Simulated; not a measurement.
# Sm3Zn2As3, PBE: a self-consistent calculation at fixed positions

Program: an electronic-structure code (development build), plane waves with its own PAW datasets. The cell is a crystal's, with a point defect. It was generated, and needn't be a real material.

## Input

Lengths are in Å, energies in eV and positions fractional. Keys for the starting density, mixing and convergence are left out.

```yaml
crystal:
  lattice:
    - [0.046106, 4.465563, -0.045911]
    - [8.19945, -2.146068, -0.015649]
    - [2.791404, 0.09694, -6.388902]
  atoms:
    - { symbol: Sm, position: [0.131424, 0.297981, 0.405346], spin: 5.0 }
    - { symbol: Sm, position: [0.859935, 0.713212, 0.577473], spin: 5.0 }
    - { symbol: Sm, position: [0.005779, 0.009526, 0.98608], spin: 5.0 }
    - { symbol: Zn, position: [0.361777, 0.67593, 0.971031] }
    - { symbol: Zn, position: [0.68928, 0.349881, 0.034604] }
    - { symbol: As, position: [0.213198, 0.4064, 0.858367] }
    - { symbol: As, position: [0.507853, 0.972625, 0.674969] }
    - { symbol: As, position: [0.528368, 0.020133, 0.328707] }
kpoints:
  mp_grid: { grid: [4, 3, 3], shift: [0.0, 0.5, 0.5] }
magnetization:
  spin_polarized: true
scf:
  occupations: { method: fermi_dirac }
hamiltonian:
  pseudopotentials: { kind: paw }
  xc: pbe
basis:
  ecutwfc: 420
```

## Result

- Free energy: -45944.9102 eV per cell, -5743.1138 eV per atom (its zero depends on the PAW datasets)
- Energy extrapolated to zero smearing: -45944.5347 eV per cell
- Valence electrons: 117
- k-points at the start of the run: 19
- Spin: collinear
- Total spin moment of the cell: about 18.0 μB

Electrons near each atom are the smooth valence density's integral over a sphere (radii in Å: Sm 1.40, Zn 1.40, As 1.40). The spheres may overlap, only waves up to 11 Å⁻¹ are summed, and the values aren't ionic charges. The spin moments are the program's own, from other spheres that don't overlap.

| Atom | Electrons | Spin moment, μB |
|---|---|---|
| Sm 1 | 13.68 | 5.83 |
| Sm 2 | 13.69 | 5.80 |
| Sm 3 | 13.71 | 5.72 |
| Zn 4 | 11.13 | -0.01 |
| Zn 5 | 11.23 | 0.01 |
| As 6 | 14.12 | -0.04 |
| As 7 | 14.23 | -0.04 |
| As 8 | 14.19 | -0.04 |

Long-wave Fourier components of the smooth valence density, as its integral over the cell times exp(-iG·r), in electrons:

| h k l | d, Å | Re | Im |
|---|---|---|---|
| 0 1 0 | 7.519 | 11.1 | -6.74 |
| 0 0 1 | 6.375 | 7.79 | 10.2 |
| 0 1 1 | 6.272 | -25.8 | -11.9 |
| 1 0 0 | 4.292 | -4.94 | -7.51 |
| 1 -1 0 | 4.267 | -4.83 | 16.5 |
| 0 1 -1 | 4.111 | 1.00 | 0.63 |
| 0 2 1 | 4.029 | 5.38 | 10.0 |
| 1 0 1 | 3.807 | 6.56 | -6.45 |
| 0 2 0 | 3.760 | 10.1 | 12.9 |
| 1 -1 -1 | 3.713 | 9.32 | 1.54 |
| 0 1 2 | 3.484 | 7.91 | -3.64 |
| 1 -1 1 | 3.400 | 0.35 | 10.2 |
| 1 1 1 | 3.393 | 40.3 | -7.16 |
| 1 0 -1 | 3.356 | -3.64 | -8.84 |

This state isn't known to be the ground state. An open f shell has many self-consistent states, and a run often ends in a higher one.
